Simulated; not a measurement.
# CdAs2Ga6, r2SCAN: a self-consistent calculation at fixed positions

Program: an electronic-structure code (development build), plane waves with its own PAW datasets. The cell is a slab in vacuum. It was generated, and needn't be a real material.

## Input

Lengths are in Å, energies in eV and positions fractional. Keys for the starting density, mixing and convergence are left out.

```yaml
crystal:
  lattice:
    - [5.641504, 0.0, 0.0]
    - [0.024697, -5.537299, 0.0]
    - [0.0, 0.0, 20.30743643]
  atoms:
    - { symbol: Cd, position: [0.001164, 0.921496, 0.42287792] }
    - { symbol: As, position: [0.468178, 0.42942, 0.49898589] }
    - { symbol: As, position: [0.467152, 0.914824, 0.58143412] }
    - { symbol: Ga, position: [0.268531, 0.725071, 0.51584898] }
    - { symbol: Ga, position: [0.272106, 0.292346, 0.41856588] }
    - { symbol: Ga, position: [0.260717, 0.205625, 0.56584406] }
    - { symbol: Ga, position: [0.691064, 0.525554, 0.42204223] }
    - { symbol: Ga, position: [0.677503, 0.598706, 0.56988058] }
    - { symbol: Ga, position: [0.672271, 0.078035, 0.51664317] }
kpoints:
  mp_grid: { grid: [3, 3, 1], shift: [0.5, 0.5, 0.0] }
magnetization:
  spin_polarized: false
scf:
  occupations: { method: cold, width: 0.0561 }
  lower_state_search: "off"
hamiltonian:
  pseudopotentials: { kind: paw }
  xc: r2scan
efield:
  axis: 3
  dipole_correction: true
  amplitude: -0.012
basis:
  ecutwfc: 500
```

## Result

- Free energy: -40722.9474 eV per cell, -4524.7719 eV per atom (its zero depends on the PAW datasets)
- Energy extrapolated to zero smearing: -40722.9460 eV per cell
- Valence electrons: 128
- k-points at the start of the run: 5
- Spin: not polarised

Electrons near each atom are the smooth valence density's integral over a sphere (radii in Å: Cd 1.40, As 1.40, Ga 1.40). The spheres may overlap, only waves up to 11 Å⁻¹ are summed, and the values aren't ionic charges.

| Atom | Electrons |
|---|---|
| Cd 1 | 18.75 |
| As 2 | 15.88 |
| As 3 | 15.62 |
| Ga 4 | 13.07 |
| Ga 5 | 12.25 |
| Ga 6 | 12.71 |
| Ga 7 | 12.24 |
| Ga 8 | 12.63 |
| Ga 9 | 12.81 |

Long-wave Fourier components of the smooth valence density, as its integral over the cell times exp(-iG·r), in electrons:

| h k l | d, Å | Re | Im |
|---|---|---|---|
| 0 0 1 | 20.307 | -117 | -1.14 |
| 0 0 2 | 10.154 | 87.0 | 0.88 |
| 0 0 3 | 6.769 | -47.4 | 1.52 |
| 1 0 0 | 5.641 | -26.4 | -8.49 |
| 0 1 0 | 5.537 | 2.72 | 1.71 |
| 1 0 1 | 5.436 | 26.2 | -6.76 |
| 1 0 -1 | 5.436 | 24.2 | 22.5 |
| 0 1 1 | 5.342 | -4.73 | 2.02 |
| 0 1 -1 | 5.342 | 1.17 | -4.76 |
| 0 0 4 | 5.077 | 8.96 | -5.85 |
| 1 0 2 | 4.931 | -24.1 | 19.1 |
| 1 0 -2 | 4.931 | -20.3 | -31.6 |
| 0 1 2 | 4.861 | 4.13 | -5.28 |
| 0 1 -2 | 4.861 | -5.53 | 6.20 |

This state isn't known to be the ground state.
